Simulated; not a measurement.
# Si4Ta4Rh4, a composed functional: a self-consistent calculation at fixed positions

Program: an electronic-structure code (development build), plane waves with its own PAW datasets. The cell is disordered. It was generated, and needn't be a real material.

## Input

Lengths are in Å, energies in eV and positions fractional. Keys for the starting density, mixing and convergence are left out.

```yaml
crystal:
  lattice:
    - [5.351117, 0.334232, 0.045847]
    - [-0.719524, 6.122964, 0.038878]
    - [-0.474952, 0.372016, 5.857774]
  atoms:
    - { symbol: Si, position: [0.339697, 0.232248, 0.226178] }
    - { symbol: Si, position: [0.791235, 0.598266, 0.10764] }
    - { symbol: Si, position: [0.562989, 0.108683, 0.982364] }
    - { symbol: Si, position: [0.216865, 0.444514, 0.462801] }
    - { symbol: Ta, position: [0.082735, 0.930088, 0.049236] }
    - { symbol: Ta, position: [0.487978, 0.771159, 0.338365] }
    - { symbol: Ta, position: [0.73676, 0.422418, 0.733137] }
    - { symbol: Ta, position: [0.281926, 0.065448, 0.623225] }
    - { symbol: Rh, position: [0.977192, 0.744345, 0.461457] }
    - { symbol: Rh, position: [0.696005, 0.852781, 0.753138] }
    - { symbol: Rh, position: [0.22671, 0.431854, 0.880249] }
    - { symbol: Rh, position: [0.773674, 0.260212, 0.32462] }
kpoints:
  mp_grid: { grid: [4, 3, 3], shift: [0.5, 0.5, 0.5] }
magnetization:
  spin_polarized: false
scf:
  occupations: { method: fermi_dirac }
  lower_state_search: "off"
hamiltonian:
  pseudopotentials: { kind: paw }
  xc: { exchange: { rpbe: 0.78, slater: 0.22 }, correlation: lyp }
basis:
  ecutwfc: 420
```

## Result

- Free energy: -67412.3148 eV per cell, -5617.6929 eV per atom (its zero depends on the PAW datasets)
- Energy extrapolated to zero smearing: -67412.1547 eV per cell
- Valence electrons: 136
- k-points at the start of the run: 18
- Spin: not polarised

Electrons near each atom are the smooth valence density's integral over a sphere (radii in Å: Si 1.40, Ta 1.40, Rh 1.40). The spheres may overlap, only waves up to 11 Å⁻¹ are summed, and the values aren't ionic charges.

| Atom | Electrons |
|---|---|
| Si 1 | 4.37 |
| Si 2 | 3.91 |
| Si 3 | 4.17 |
| Si 4 | 4.14 |
| Ta 5 | 11.31 |
| Ta 6 | 11.35 |
| Ta 7 | 11.24 |
| Ta 8 | 11.43 |
| Rh 9 | 16.68 |
| Rh 10 | 16.61 |
| Rh 11 | 16.35 |
| Rh 12 | 16.45 |

Long-wave Fourier components of the smooth valence density, as the integral over the cell of the density times exp(-iG·r), in electrons:

| h k l | d, Å | Re | Im |
|---|---|---|---|
| 0 1 0 | 6.139 | 2.89 | 7.63 |
| 0 0 1 | 5.859 | -11.5 | 8.94 |
| 1 0 0 | 5.343 | 6.88 | 8.71 |
| 0 1 1 | 4.407 | -4.86 | -12.5 |
| 1 -1 0 | 4.133 | 1.51 | -5.54 |
| 0 1 -1 | 4.088 | -2.06 | -5.27 |
| 1 0 -1 | 4.080 | -3.89 | -7.13 |
| 1 1 0 | 3.935 | -6.48 | 4.19 |
| 1 0 1 | 3.828 | 1.90 | -15.5 |
| 1 -1 -1 | 3.548 | 14.5 | -3.12 |
| 1 1 1 | 3.268 | -4.67 | -18.9 |
| 1 1 -1 | 3.265 | 6.25 | 28.4 |
| 1 -1 1 | 3.228 | 4.66 | 27.3 |
| 0 2 0 | 3.069 | -11.2 | 25.1 |

This state isn't known to be the ground state.
